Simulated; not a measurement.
# Ru4Tl4Mg3Sr3, BLYP: a self-consistent calculation at fixed positions

Program: an electronic-structure code (development build), plane waves with its own PAW datasets. The cell is a stack of two films. It was generated, and needn't be a real material.

## Input

Lengths are in Å, energies in eV and positions fractional. Keys for the starting density, mixing and convergence are left out.

```yaml
crystal:
  lattice:
    - [3.888685, 0.008587, 0.019266]
    - [0.008587, 3.899781, 0.021309]
    - [0.114215, 0.126328, 23.010604]
  atoms:
    - { symbol: Ru, position: [0.392166, 0.196338, 0.061539] }
    - { symbol: Ru, position: [0.906283, 0.717701, 0.175137] }
    - { symbol: Ru, position: [0.419988, 0.21494, 0.309122] }
    - { symbol: Ru, position: [0.973315, 0.658859, 0.409317] }
    - { symbol: Tl, position: [0.976646, 0.682095, 0.054251] }
    - { symbol: Tl, position: [0.48294, 0.190329, 0.170822] }
    - { symbol: Tl, position: [0.992101, 0.680916, 0.297529] }
    - { symbol: Tl, position: [0.427977, 0.206495, 0.418088] }
    - { symbol: Mg, position: [0.338254, 0.769164, 0.538823] }
    - { symbol: Mg, position: [0.271168, 0.787304, 0.709781] }
    - { symbol: Mg, position: [0.26549, 0.84832, 0.872373] }
    - { symbol: Sr, position: [0.81228, 0.308058, 0.615473] }
    - { symbol: Sr, position: [0.839277, 0.341685, 0.779723] }
    - { symbol: Sr, position: [0.875422, 0.273229, 0.955754] }
kpoints:
  mp_grid: { grid: [5, 5, 1], shift: [0.0, 0.0, 0.0] }
magnetization:
  spin_polarized: false
scf:
  occupations: { method: cold, width: 0.0108 }
  lower_state_search: "off"
hamiltonian:
  pseudopotentials: { kind: paw }
  xc: blyp
basis:
  ecutwfc: 420
```

## Result

- Free energy: -85896.8378 eV per cell, -6135.4884 eV per atom (its zero depends on the PAW datasets)
- Energy extrapolated to zero smearing: -85896.8376 eV per cell
- Valence electrons: 176
- k-points at the start of the run: 13
- Spin: not polarised

Electrons near each atom are the smooth valence density's integral over a sphere (radii in Å: Ru 1.40, Tl 1.40, Mg 1.40, Sr 1.40). The spheres may overlap, only waves up to 11 Å⁻¹ are summed, and the values aren't ionic charges.

| Atom | Electrons |
|---|---|
| Ru 1 | 15.22 |
| Ru 2 | 15.07 |
| Ru 3 | 15.12 |
| Ru 4 | 15.05 |
| Tl 5 | 11.64 |
| Tl 6 | 11.59 |
| Tl 7 | 11.60 |
| Tl 8 | 11.60 |
| Mg 9 | 8.88 |
| Mg 10 | 9.01 |
| Mg 11 | 8.96 |
| Sr 12 | 8.11 |
| Sr 13 | 8.15 |
| Sr 14 | 8.20 |

Long-wave Fourier components of the smooth valence density, as its integral over the cell times exp(-iG·r), in electrons:

| h k l | d, Å | Re | Im |
|---|---|---|---|
| 0 0 1 | 23.009 | 4.76 | -39.6 |
| 0 0 2 | 11.504 | -3.85 | 0.13 |
| 0 0 3 | 7.670 | 8.57 | -20.9 |
| 0 0 4 | 5.752 | -12.5 | -5.66 |
| 0 0 5 | 4.602 | 4.16 | 0.47 |
| 0 1 0 | 3.900 | -2.91 | 3.57 |
| 1 0 0 | 3.889 | 6.50 | -15.3 |
| 0 1 1 | 3.852 | 1.94 | -5.28 |
| 1 0 1 | 3.840 | 6.95 | 5.86 |
| 0 1 -1 | 3.838 | 10.2 | -11.1 |
| 0 0 6 | 3.835 | -7.05 | -13.1 |
| 1 0 -1 | 3.828 | 2.66 | 2.78 |
| 0 1 2 | 3.705 | 2.05 | -5.03 |
| 1 0 2 | 3.695 | 5.78 | 0.72 |

This state isn't known to be the ground state.
